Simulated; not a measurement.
# OsSc3C4, a composed functional +U: a self-consistent calculation at fixed positions

Program: an electronic-structure code (development build), plane waves with its own PAW datasets. The cell is a known structure type with other elements put in, then strained and with its atoms displaced. It was generated, and needn't be a real material.

## Input

Lengths are in Å, energies in eV and positions fractional. Keys for the starting density, mixing and convergence are left out.

```yaml
crystal:
  lattice:
    - [0.029446, 4.357333, -0.016313]
    - [3.480257, 0.022873, 0.013155]
    - [1.731621, 2.212479, -6.000738]
  atoms:
    - { symbol: Os, position: [0.994287, 0.500183, 0.000932] }
    - { symbol: Sc, position: [0.486208, 0.003763, 0.014831] }
    - { symbol: Sc, position: [0.790332, 0.827808, 0.379954] }
    - { symbol: Sc, position: [0.169552, 0.164957, 0.623947] }
    - { symbol: C, position: [0.430316, 0.667568, 0.745875] }
    - { symbol: C, position: [0.795897, 0.618574, 0.742] }
    - { symbol: C, position: [0.552017, 0.398271, 0.235019] }
    - { symbol: C, position: [0.215683, 0.361347, 0.238039] }
kpoints:
  mp_grid: { grid: [5, 5, 3], shift: [0.0, 0.0, 0.5] }
magnetization:
  spin_polarized: false
scf:
  occupations: { method: gaussian, width: 0.02 }
  lower_state_search: "off"
hamiltonian:
  pseudopotentials: { kind: paw }
  xc: { exchange: b88, correlation: lyp }
  hubbard:
    projectors: all-electron-ortho-atomic
    sites: [{ species: Os, l: d, u_eff: 0.54 }]
basis:
  ecutwfc: 420
```

## Result

- Free energy: -18843.6905 eV per cell, -2355.4613 eV per atom (its zero depends on the PAW datasets)
- Energy extrapolated to zero smearing: -18843.6902 eV per cell
- Valence electrons: 65
- k-points at the start of the run: 38
- Spin: not polarised

Electrons near each atom are the smooth valence density's integral over a sphere (radii in Å: Os 1.40, Sc 1.40, C 1.06). The spheres may overlap, only waves up to 11 Å⁻¹ are summed, and the values aren't ionic charges.

| Atom | Electrons |
|---|---|
| Os 1 | 15.58 |
| Sc 2 | 10.11 |
| Sc 3 | 9.91 |
| Sc 4 | 9.96 |
| C 5 | 4.08 |
| C 6 | 4.02 |
| C 7 | 4.30 |
| C 8 | 4.23 |

Eigenvalues of the Hubbard occupation matrices (for one spin):

- Os 1 5d: 0.54 0.68 0.70 0.72 0.76

Long-wave Fourier components of the smooth valence density, as its integral over the cell times exp(-iG·r), in electrons:

| h k l | d, Å | Re | Im |
|---|---|---|---|
| 0 0 1 | 5.999 | 9.91 | -0.75 |
| 1 0 1 | 4.105 | 5.97 | 1.17 |
| 1 0 0 | 4.085 | 5.58 | 0.11 |
| 0 1 0 | 3.349 | -3.35 | 0.48 |
| 0 1 1 | 3.335 | -7.55 | -0.59 |
| 0 0 2 | 2.999 | 6.51 | -2.55 |
| 1 0 2 | 2.957 | -5.72 | 0.36 |
| 1 0 -1 | 2.935 | -6.02 | -2.79 |
| 1 1 1 | 2.737 | 1.63 | 1.53 |
| 1 -1 0 | 2.701 | 1.23 | 0.37 |
| 0 1 -1 | 2.635 | -7.01 | -0.88 |
| 0 1 2 | 2.615 | -6.50 | -0.75 |
| 1 1 0 | 2.491 | -19.3 | -2.21 |
| 1 1 2 | 2.489 | -21.1 | 0.08 |

This state isn't known to be the ground state.
